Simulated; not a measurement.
# Ca2In3P4, r2SCAN: a self-consistent calculation at fixed positions

Program: an electronic-structure code (development build), plane waves with its own PAW datasets. The cell is a crystal's, with a point defect. It was generated, and needn't be a real material.

## Input

Lengths are in Å, energies in eV and positions fractional. Keys for the starting density, mixing and convergence are left out.

```yaml
crystal:
  lattice:
    - [2.033849, 3.541569, 0.012774]
    - [-2.037168, 3.543485, 0.004681]
    - [0.035027, 0.043616, 17.866362]
  atoms:
    - { symbol: Ca, position: [0.989385, 0.019026, 0.500891] }
    - { symbol: Ca, position: [0.004222, 0.006056, 0.002272] }
    - { symbol: In, position: [0.668318, 0.666969, 0.331601] }
    - { symbol: In, position: [0.336835, 0.328681, 0.830583] }
    - { symbol: In, position: [0.65395, 0.654792, 0.17043] }
    - { symbol: P, position: [0.341552, 0.322827, 0.396118] }
    - { symbol: P, position: [0.662766, 0.673713, 0.895873] }
    - { symbol: P, position: [0.323633, 0.338555, 0.099051] }
    - { symbol: P, position: [0.684737, 0.665412, 0.602359] }
kpoints:
  mp_grid: { grid: [5, 5, 1], shift: [0.5, 0.0, 0.0] }
magnetization:
  spin_polarized: false
scf:
  occupations: { method: fermi_dirac, width: 0.0515 }
  lower_state_search: "off"
hamiltonian:
  pseudopotentials: { kind: paw }
  xc: r2scan
basis:
  ecutwfc: 500
```

## Result

- Free energy: -23518.9962 eV per cell, -2613.2218 eV per atom (its zero depends on the PAW datasets)
- Energy extrapolated to zero smearing: -23518.9691 eV per cell
- Valence electrons: 79
- k-points at the start of the run: 13
- Spin: not polarised

Electrons near each atom are the smooth valence density's integral over a sphere (radii in Å: Ca 1.40, In 1.40, P 1.39). The spheres may overlap, only waves up to 11 Å⁻¹ are summed, and the values aren't ionic charges.

| Atom | Electrons |
|---|---|
| Ca 1 | 8.40 |
| Ca 2 | 8.41 |
| In 3 | 11.45 |
| In 4 | 11.37 |
| In 5 | 11.42 |
| P 6 | 4.54 |
| P 7 | 4.50 |
| P 8 | 4.53 |
| P 9 | 3.99 |

Long-wave Fourier components of the smooth valence density, as its integral over the cell times exp(-iG·r), in electrons:

| h k l | d, Å | Re | Im |
|---|---|---|---|
| 0 0 1 | 17.866 | 6.05 | -11.1 |
| 0 0 2 | 8.933 | 4.12 | 10.0 |
| 0 0 3 | 5.955 | -10.6 | 0.27 |
| 0 0 4 | 4.466 | -9.19 | -9.50 |
| 0 0 5 | 3.573 | 5.04 | 6.36 |
| 1 1 0 | 3.542 | -4.59 | -8.54 |
| 0 1 0 | 3.531 | -5.44 | 5.90 |
| 1 0 0 | 3.528 | -5.70 | 7.48 |
| 1 1 1 | 3.478 | -16.2 | 5.79 |
| 1 1 -1 | 3.472 | 13.5 | 0.52 |
| 1 0 1 | 3.465 | 11.4 | -0.51 |
| 0 1 -1 | 3.465 | -16.3 | -7.54 |
| 0 1 1 | 3.464 | 11.8 | 1.18 |
| 1 0 -1 | 3.458 | -16.3 | -8.71 |

This state isn't known to be the ground state.
